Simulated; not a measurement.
# Cd4As3Rb, PBE with spin-orbit coupling: a self-consistent calculation at fixed positions

Program: an electronic-structure code (development build), plane waves with its own PAW datasets. The cell is a known structure type with other elements put in, at an estimated volume. It was generated, and needn't be a real material.

## Input

Lengths are in Å, energies in eV and positions fractional. Keys for the starting density, mixing and convergence are left out.

```yaml
crystal:
  lattice:
    - [2.269039, 3.930085, 0.0]
    - [-2.269039, 3.930085, 0.0]
    - [0.0, -2.620057, 12.148499]
  atoms:
    - { symbol: Cd, position: [0.08918, 0.08918, 0.26754] }
    - { symbol: Cd, position: [0.91082, 0.91082, 0.73246] }
    - { symbol: Cd, position: [0.30141, 0.30141, 0.90423] }
    - { symbol: Cd, position: [0.69859, 0.69859, 0.09577] }
    - { symbol: As, position: [0.22775, 0.22775, 0.68325] }
    - { symbol: As, position: [0.77225, 0.77225, 0.31675] }
    - { symbol: As, position: [0.0, 0.0, 0.0] }
    - { symbol: Rb, position: [0.5, 0.5, 0.5] }
kpoints:
  mp_grid: { grid: [5, 5, 2], shift: [0.0, 0.0, 0.5] }
magnetization:
  noncollinear: true
  spin_orbit: true
scf:
  occupations: { method: gaussian, width: 0.01 }
hamiltonian:
  pseudopotentials: { kind: paw_fr }
  xc: pbe
basis:
  ecutwfc: 420
```

## Result

- Free energy: -50867.0968 eV per cell, -6358.3871 eV per atom (its zero depends on the PAW datasets)
- Energy extrapolated to zero smearing: -50867.0968 eV per cell
- Valence electrons: 134
- k-points at the start of the run: 15
- Spin: spinor wavefunctions, with every site's spin moment under 0.01 μB

Electrons near each atom are the smooth valence density's integral over a sphere (radii in Å: Cd 1.40, As 1.40, Rb 1.40). The spheres may overlap, only waves up to 11 Å⁻¹ are summed, and the values aren't ionic charges.

| Atom | Electrons |
|---|---|
| Cd 1 | 18.73 |
| Cd 2 | 18.73 |
| Cd 3 | 18.67 |
| Cd 4 | 18.67 |
| As 5 | 14.07 |
| As 6 | 14.07 |
| As 7 | 13.98 |
| Rb 8 | 7.47 |

Long-wave Fourier components of the smooth valence density, as its integral over the cell times exp(-iG·r), in electrons:

| h k l | d, Å | Re | Im |
|---|---|---|---|
| 0 0 1 | 12.149 | 22.0 | 0.00 |
| 0 0 2 | 6.074 | -19.6 | 0.00 |
| 0 0 3 | 4.050 | 31.9 | 0.00 |
| 1 0 0 | 3.907 | 25.9 | 0.00 |
| 0 1 0 | 3.907 | 25.9 | 0.00 |
| 1 1 -1 | 3.907 | 25.9 | 0.00 |
| 1 0 -1 | 3.842 | -16.5 | 0.00 |
| 0 1 -1 | 3.842 | -16.5 | 0.00 |
| 1 1 0 | 3.842 | -16.5 | 0.00 |
| 1 0 1 | 3.609 | 25.1 | 0.00 |
| 1 1 -2 | 3.609 | 25.1 | 0.00 |
| 0 1 1 | 3.609 | 25.1 | 0.00 |
| 1 0 -2 | 3.459 | -36.6 | 0.00 |
| 0 1 -2 | 3.459 | -36.6 | 0.00 |

This state isn't known to be the ground state.
